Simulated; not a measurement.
# Li8Al4Se, r2SCAN: a self-consistent calculation at fixed positions

Program: an electronic-structure code (development build), plane waves with its own PAW datasets. The cell is a crystal's, with a point defect. It was generated, and needn't be a real material.

## Input

Lengths are in Å, energies in eV and positions fractional. Keys for the starting density, mixing and convergence are left out.

```yaml
crystal:
  lattice:
    - [-0.001553, 4.516596, -0.003377]
    - [-8.404825, -2.259443, 5.512126]
    - [1.626964, -0.004452, 5.326809]
  atoms:
    - { symbol: Li, position: [0.707929, 0.560234, 0.776507] }
    - { symbol: Li, position: [0.249459, 0.467325, 0.143312] }
    - { symbol: Al, position: [0.911036, 0.695583, 0.17062] }
    - { symbol: Al, position: [0.052307, 0.297063, 0.783517] }
    - { symbol: Li, position: [0.953634, 0.821265, 0.697368] }
    - { symbol: Li, position: [0.126685, 0.159322, 0.345457] }
    - { symbol: Li, position: [0.587871, 0.131166, 0.668434] }
    - { symbol: Se, position: [0.382669, 0.904663, 0.276557] }
    - { symbol: Al, position: [0.632927, 0.263009, 0.992054] }
    - { symbol: Al, position: [0.355397, 0.728665, 0.95125] }
    - { symbol: Li, position: [0.602761, 0.39607, 0.433416] }
    - { symbol: Li, position: [0.334981, 0.623519, 0.548705] }
    - { symbol: Li, position: [0.949236, 0.979433, 0.987175] }
kpoints:
  mp_grid: { grid: [4, 2, 4], shift: [0.0, 0.5, 0.5] }
magnetization:
  spin_polarized: false
scf:
  occupations: { method: fermi_dirac }
  lower_state_search: "off"
hamiltonian:
  pseudopotentials: { kind: paw }
  xc: r2scan
basis:
  ecutwfc: 500
```

## Result

- Free energy: -9280.4392 eV per cell, -713.8799 eV per atom (its zero depends on the PAW datasets)
- Energy extrapolated to zero smearing: -9280.3771 eV per cell
- Valence electrons: 52
- k-points at the start of the run: 16
- Spin: not polarised

Electrons near each atom are the smooth valence density's integral over a sphere (radii in Å: Li 1.40, Al 1.40, Se 1.40). The spheres may overlap, only waves up to 11 Å⁻¹ are summed, and the values aren't ionic charges.

| Atom | Electrons |
|---|---|
| Li 1 | 2.64 |
| Li 2 | 2.62 |
| Al 3 | 2.09 |
| Al 4 | 2.14 |
| Li 5 | 2.73 |
| Li 6 | 2.50 |
| Li 7 | 2.63 |
| Se 8 | 14.91 |
| Al 9 | 2.12 |
| Al 10 | 2.12 |
| Li 11 | 2.60 |
| Li 12 | 2.64 |
| Li 13 | 2.59 |

Long-wave Fourier components of the smooth valence density, as its integral over the cell times exp(-iG·r), in electrons:

| h k l | d, Å | Re | Im |
|---|---|---|---|
| 0 1 0 | 9.649 | 8.26 | 7.77 |
| 0 1 1 | 5.356 | 5.35 | -9.82 |
| 0 0 1 | 5.347 | -0.99 | -10.1 |
| 0 2 0 | 4.824 | 3.11 | 9.64 |
| 1 0 0 | 4.398 | -8.59 | -8.38 |
| 1 -1 0 | 4.397 | -9.18 | -2.74 |
| 0 2 1 | 4.217 | 12.9 | -5.94 |
| 0 1 -1 | 4.204 | -5.49 | 9.48 |
| 1 1 0 | 3.697 | 2.17 | -8.63 |
| 1 -2 0 | 3.696 | -10.4 | 3.55 |
| 1 -1 -1 | 3.511 | 2.20 | -8.30 |
| 1 0 1 | 3.505 | -7.58 | 9.78 |
| 1 -2 -1 | 3.301 | -7.08 | -9.72 |
| 1 0 -1 | 3.297 | 16.6 | -5.92 |

This state isn't known to be the ground state.
